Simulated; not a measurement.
# C2PtRb2, r2SCAN: a self-consistent calculation at fixed positions

Program: an electronic-structure code (development build), plane waves with its own PAW datasets. The cell is strained, with displaced atoms. It was generated, and needn't be a real material.

## Input

Lengths are in Å, energies in eV and positions fractional. Keys for the starting density, mixing and convergence are left out.

```yaml
crystal:
  lattice:
    - [5.374548, -0.005698, -0.008609]
    - [-2.692209, 4.633956, -0.004596]
    - [-0.008378, -0.010001, 5.207961]
  atoms:
    - { symbol: C, position: [0.967124, 0.011546, 0.402446] }
    - { symbol: C, position: [0.977582, 0.026321, 0.640588] }
    - { symbol: Pt, position: [0.018178, 0.996248, 0.004139] }
    - { symbol: Rb, position: [0.342596, 0.658862, 0.292493] }
    - { symbol: Rb, position: [0.661329, 0.343766, 0.725104] }
kpoints:
  mp_grid: { grid: [4, 4, 4], shift: [0.0, 0.0, 0.0] }
magnetization:
  spin_polarized: false
scf:
  occupations: { method: fermi_dirac, width: 0.0166 }
  lower_state_search: "off"
hamiltonian:
  pseudopotentials: { kind: paw }
  xc: r2scan
basis:
  ecutwfc: 500
```

## Result

- Free energy: -19596.3459 eV per cell, -3919.2692 eV per atom (its zero depends on the PAW datasets)
- Energy extrapolated to zero smearing: -19596.3459 eV per cell
- Valence electrons: 44
- k-points at the start of the run: 36
- Spin: not polarised

Electrons near each atom are the smooth valence density's integral over a sphere (radii in Å: C 1.06, Pt 1.40, Rb 1.40). The spheres may overlap, only waves up to 11 Å⁻¹ are summed, and the values aren't ionic charges.

| Atom | Electrons |
|---|---|
| C 1 | 4.32 |
| C 2 | 4.45 |
| Pt 3 | 17.27 |
| Rb 4 | 7.48 |
| Rb 5 | 7.48 |

Long-wave Fourier components of the smooth valence density, as the integral over the cell of the density times exp(-iG·r), in electrons:

| h k l | d, Å | Re | Im |
|---|---|---|---|
| 0 0 1 | 5.208 | 7.49 | 0.43 |
| 1 -1 0 | 4.653 | 15.7 | -0.11 |
| 1 0 0 | 4.644 | 14.3 | -0.46 |
| 0 1 0 | 4.631 | 14.3 | -0.37 |
| 1 0 -1 | 3.474 | 17.6 | -1.95 |
| 1 -1 -1 | 3.471 | 0.64 | -3.44 |
| 1 -1 1 | 3.468 | 17.8 | -3.22 |
| 0 1 -1 | 3.467 | 1.21 | 0.22 |
| 1 0 1 | 3.458 | 1.33 | -1.41 |
| 0 1 1 | 3.454 | 17.8 | 0.34 |
| 2 -1 0 | 2.687 | 20.0 | -0.71 |
| 1 -2 0 | 2.680 | 20.1 | 0.08 |
| 1 1 0 | 2.675 | 20.6 | -0.79 |
| 0 0 2 | 2.604 | 3.69 | 0.15 |

This state isn't known to be the ground state.
